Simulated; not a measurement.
# Ag2Si2Ca, PBE: a self-consistent calculation at fixed positions

Program: an electronic-structure code (development build), plane waves with its own PAW datasets. The cell is a known structure type with other elements put in, then strained and with its atoms displaced. It was generated, and needn't be a real material.

## Input

Lengths are in Å, energies in eV and positions fractional. Keys for the starting density, mixing and convergence are left out.

```yaml
crystal:
  lattice:
    - [-0.021767, 4.12099, -0.05622]
    - [4.198917, -0.021767, 0.068944]
    - [2.004655, 2.118044, -5.005422]
  atoms:
    - { symbol: Ag, position: [0.750112, 0.23068, 0.501578] }
    - { symbol: Ag, position: [0.250052, 0.735958, 0.499763] }
    - { symbol: Si, position: [0.381955, 0.361191, 0.250068] }
    - { symbol: Si, position: [0.639223, 0.610713, 0.750594] }
    - { symbol: Ca, position: [0.002345, 0.00063, 0.004829] }
kpoints:
  mp_grid: { grid: [5, 5, 4], shift: [0.0, 0.5, 0.0] }
magnetization:
  spin_polarized: false
scf:
  occupations: { method: fermi_dirac }
  lower_state_search: "off"
hamiltonian:
  pseudopotentials: { kind: paw }
  xc: pbe
basis:
  ecutwfc: 420
```

## Result

- Free energy: -18270.1885 eV per cell, -3654.0377 eV per atom (its zero depends on the PAW datasets)
- Energy extrapolated to zero smearing: -18270.1688 eV per cell
- Valence electrons: 56
- k-points at the start of the run: 51
- Spin: not polarised

Electrons near each atom are the smooth valence density's integral over a sphere (radii in Å: Ag 1.40, Si 1.40, Ca 1.40). The spheres may overlap, only waves up to 11 Å⁻¹ are summed, and the values aren't ionic charges.

| Atom | Electrons |
|---|---|
| Ag 1 | 18.51 |
| Ag 2 | 18.51 |
| Si 3 | 3.67 |
| Si 4 | 3.68 |
| Ca 5 | 8.51 |

Long-wave Fourier components of the smooth valence density, as its integral over the cell times exp(-iG·r), in electrons:

| h k l | d, Å | Re | Im |
|---|---|---|---|
| 0 0 1 | 5.008 | -24.5 | -0.10 |
| 0 1 0 | 3.917 | 4.58 | -0.23 |
| 1 0 1 | 3.847 | 3.86 | -0.12 |
| 0 1 1 | 3.826 | 3.77 | -0.50 |
| 1 0 0 | 3.774 | 4.16 | 0.07 |
| 1 -1 0 | 2.954 | -17.2 | 2.24 |
| 1 1 1 | 2.926 | -17.2 | -2.72 |
| 0 1 -1 | 2.656 | 5.51 | 0.17 |
| 1 0 2 | 2.629 | 6.14 | -0.44 |
| 1 -1 1 | 2.594 | 27.1 | -2.64 |
| 0 1 2 | 2.572 | 5.80 | -0.23 |
| 1 0 -1 | 2.560 | 5.78 | 0.02 |
| 1 1 0 | 2.530 | 26.4 | 2.19 |
| 1 1 2 | 2.522 | 26.4 | 1.72 |

This state isn't known to be the ground state.
